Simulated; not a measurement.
# Pd4S8, r2SCAN: a self-consistent calculation at fixed positions

Program: an electronic-structure code (development build), plane waves with its own PAW datasets. The cell is a slab in vacuum. It was generated, and needn't be a real material.

## Input

Lengths are in Å, energies in eV and positions fractional. Keys for the starting density, mixing and convergence are left out.

```yaml
crystal:
  lattice:
    - [12.807716, 0.0, 0.0]
    - [0.171334, -5.349878, 0.0]
    - [0.0, 0.0, 11.315884]
  atoms:
    - { symbol: Pd, position: [0.325652, 0.038696, 0.262926] }
    - { symbol: Pd, position: [0.833184, 0.526367, 0.257898] }
    - { symbol: Pd, position: [0.155921, 0.498316, 0.124162] }
    - { symbol: Pd, position: [0.668676, 0.009689, 0.132446] }
    - { symbol: S, position: [0.912259, 0.130303, 0.24212] }
    - { symbol: S, position: [0.326928, 0.38954, 0.16642] }
    - { symbol: S, position: [0.587591, 0.582978, 0.149858] }
    - { symbol: S, position: [0.175672, 0.910314, 0.214773] }
    - { symbol: S, position: [0.423946, 0.883828, 0.010858] }
    - { symbol: S, position: [0.988059, 0.616054, 0.066375] }
    - { symbol: S, position: [0.741163, 0.377014, 0.106304] }
    - { symbol: S, position: [0.159324, 0.134963, 0.042148] }
kpoints:
  mp_grid: { grid: [2, 4, 1], shift: [0.0, 0.0, 0.0] }
magnetization:
  spin_polarized: false
scf:
  occupations: { method: gaussian, width: 0.0262 }
  lower_state_search: "off"
hamiltonian:
  pseudopotentials: { kind: paw }
  xc: r2scan
basis:
  ecutwfc: 500
```

## Result

- Free energy: -35179.6741 eV per cell, -2931.6395 eV per atom (its zero depends on the PAW datasets)
- Energy extrapolated to zero smearing: -35179.6710 eV per cell
- Valence electrons: 120
- k-points at the start of the run: 6
- Spin: not polarised

Electrons near each atom are the smooth valence density's integral over a sphere (radii in Å: Pd 1.40, S 1.32). The spheres may overlap, only waves up to 11 Å⁻¹ are summed, and the values aren't ionic charges.

| Atom | Electrons |
|---|---|
| Pd 1 | 17.42 |
| Pd 2 | 17.15 |
| Pd 3 | 17.58 |
| Pd 4 | 17.11 |
| S 5 | 5.01 |
| S 6 | 5.31 |
| S 7 | 5.05 |
| S 8 | 5.40 |
| S 9 | 4.79 |
| S 10 | 5.01 |
| S 11 | 5.40 |
| S 12 | 5.25 |

Long-wave Fourier components of the smooth valence density, as its integral over the cell times exp(-iG·r), in electrons:

| h k l | d, Å | Re | Im |
|---|---|---|---|
| 1 0 0 | 12.801 | 5.27 | -5.15 |
| 0 0 1 | 11.316 | 50.3 | -87.8 |
| 1 0 1 | 8.478 | -0.10 | -8.34 |
| 1 0 -1 | 8.478 | 1.63 | 1.31 |
| 2 0 0 | 6.401 | -32.3 | -1.67 |
| 0 0 2 | 5.658 | -32.1 | -49.4 |
| 2 0 1 | 5.571 | -1.94 | 7.67 |
| 2 0 -1 | 5.571 | -13.2 | -51.3 |
| 0 1 0 | 5.350 | -0.94 | -4.53 |
| 1 0 2 | 5.175 | -1.11 | -3.68 |
| 1 0 -2 | 5.175 | -3.43 | -1.72 |
| 1 1 0 | 4.993 | -28.3 | -8.50 |
| 1 -1 0 | 4.881 | -21.9 | -7.67 |
| 0 1 1 | 4.837 | -8.34 | 1.22 |

This state isn't known to be the ground state.
